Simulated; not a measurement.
# Ba4W2Co2O12, PBE +U: a self-consistent calculation at fixed positions

Program: an electronic-structure code (development build), plane waves with its own PAW datasets. The cell is a known structure type with other elements put in, at an estimated volume. It was generated, and needn't be a real material.

## Input

Lengths are in Å, energies in eV and positions fractional. Keys for the starting density, mixing and convergence are left out.

```yaml
crystal:
  lattice:
    - [3.98474967, 3.98474967, 7.96949935]
    - [-3.98474967, 3.98474967, 0.0]
    - [3.98474967, 3.98474967, 0.0]
  atoms:
    - { symbol: Ba, position: [0.25, 0.0, 0.25] }
    - { symbol: Ba, position: [0.75, 0.5, 0.25] }
    - { symbol: Ba, position: [0.25, 0.5, 0.75] }
    - { symbol: Ba, position: [0.75, 0.0, 0.75] }
    - { symbol: W, position: [0.0, 0.0, 0.0], spin: 1.0 }
    - { symbol: W, position: [0.5, 0.5, 0.0], spin: -1.0 }
    - { symbol: Co, position: [0.0, 0.5, 0.5], spin: 3.0 }
    - { symbol: Co, position: [0.5, 0.0, 0.5], spin: -3.0 }
    - { symbol: O, position: [0.0, 0.753, 0.247] }
    - { symbol: O, position: [0.5, 0.253, 0.247] }
    - { symbol: O, position: [0.0, 0.247, 0.247] }
    - { symbol: O, position: [0.5, 0.747, 0.247] }
    - { symbol: O, position: [0.0, 0.247, 0.753] }
    - { symbol: O, position: [0.5, 0.747, 0.753] }
    - { symbol: O, position: [0.0, 0.753, 0.753] }
    - { symbol: O, position: [0.5, 0.253, 0.753] }
    - { symbol: O, position: [0.247, 0.0, 0.753] }
    - { symbol: O, position: [0.747, 0.5, 0.753] }
    - { symbol: O, position: [0.253, 0.5, 0.247] }
    - { symbol: O, position: [0.753, 0.0, 0.247] }
kpoints:
  mp_grid: { grid: [3, 3, 4], shift: [0.0, 0.0, 0.5] }
magnetization:
  spin_polarized: true
scf:
  occupations: { method: fermi_dirac }
hamiltonian:
  pseudopotentials: { kind: paw }
  xc: pbe
  hubbard:
    projectors: all-electron-ortho-atomic
    sites: [{ species: Co, l: d, u: 6.89, j: 0.45 }]
basis:
  ecutwfc: 420
```

## Result

- Free energy: -61642.1501 eV per cell, -3082.1075 eV per atom (its zero depends on the PAW datasets)
- Energy extrapolated to zero smearing: -61642.1501 eV per cell
- Valence electrons: 174
- k-points at the start of the run: 18 (the crystal's symmetry wasn't imposed)
- Spin: collinear
- Total spin moment of the cell: about 0.0 μB

Electrons near each atom are the smooth valence density's integral over a sphere (radii in Å: Ba 1.40, W 1.40, Co 1.39, O 0.95). The spheres may overlap, only waves up to 11 Å⁻¹ are summed, and the values aren't ionic charges. The spin moments are the program's own, from other spheres that don't overlap.

| Atom | Electrons | Spin moment, μB |
|---|---|---|
| Ba 1 | 7.45 | 0.00 |
| Ba 2 | 7.45 | 0.00 |
| Ba 3 | 7.45 | 0.00 |
| Ba 4 | 7.45 | 0.00 |
| W 5 | 13.16 | 0.01 |
| W 6 | 13.16 | -0.01 |
| Co 7 | 16.83 | 2.59 |
| Co 8 | 16.83 | -2.59 |
| O 9 | 5.75 | 0.03 |
| O 10 | 5.75 | -0.03 |
| O 11 | 5.75 | 0.03 |
| O 12 | 5.75 | -0.03 |
| O 13 | 5.75 | 0.03 |
| O 14 | 5.75 | -0.03 |
| O 15 | 5.75 | 0.03 |
| O 16 | 5.75 | -0.03 |
| O 17 | 5.75 | -0.03 |
| O 18 | 5.75 | 0.03 |
| O 19 | 5.75 | 0.03 |
| O 20 | 5.75 | -0.03 |

Long-wave Fourier components of the smooth valence density, as its integral over the cell times exp(-iG·r), in electrons:

| h k l | d, Å | Re | Im |
|---|---|---|---|
| 0 0 1 | 4.601 | -7.72 | 0.00 |
| 1 1 0 | 4.601 | -7.72 | 0.00 |
| 1 -1 0 | 4.601 | -7.72 | 0.00 |
| 2 0 1 | 4.601 | -7.75 | 0.00 |
| 2 0 0 | 3.985 | 45.9 | 0.00 |
| 1 1 1 | 3.985 | 45.9 | 0.00 |
| 1 -1 1 | 3.985 | 45.9 | 0.00 |
| 1 1 -1 | 2.818 | 32.1 | 0.00 |
| 1 -1 -1 | 2.818 | 32.1 | 0.00 |
| 3 1 1 | 2.818 | 32.2 | 0.00 |
| 3 -1 1 | 2.818 | 32.2 | 0.00 |
| 0 2 0 | 2.818 | 32.1 | 0.00 |
| 2 0 2 | 2.818 | 32.2 | 0.00 |
| 2 0 -1 | 2.403 | -11.5 | 0.00 |

This state isn't known to be the ground state.
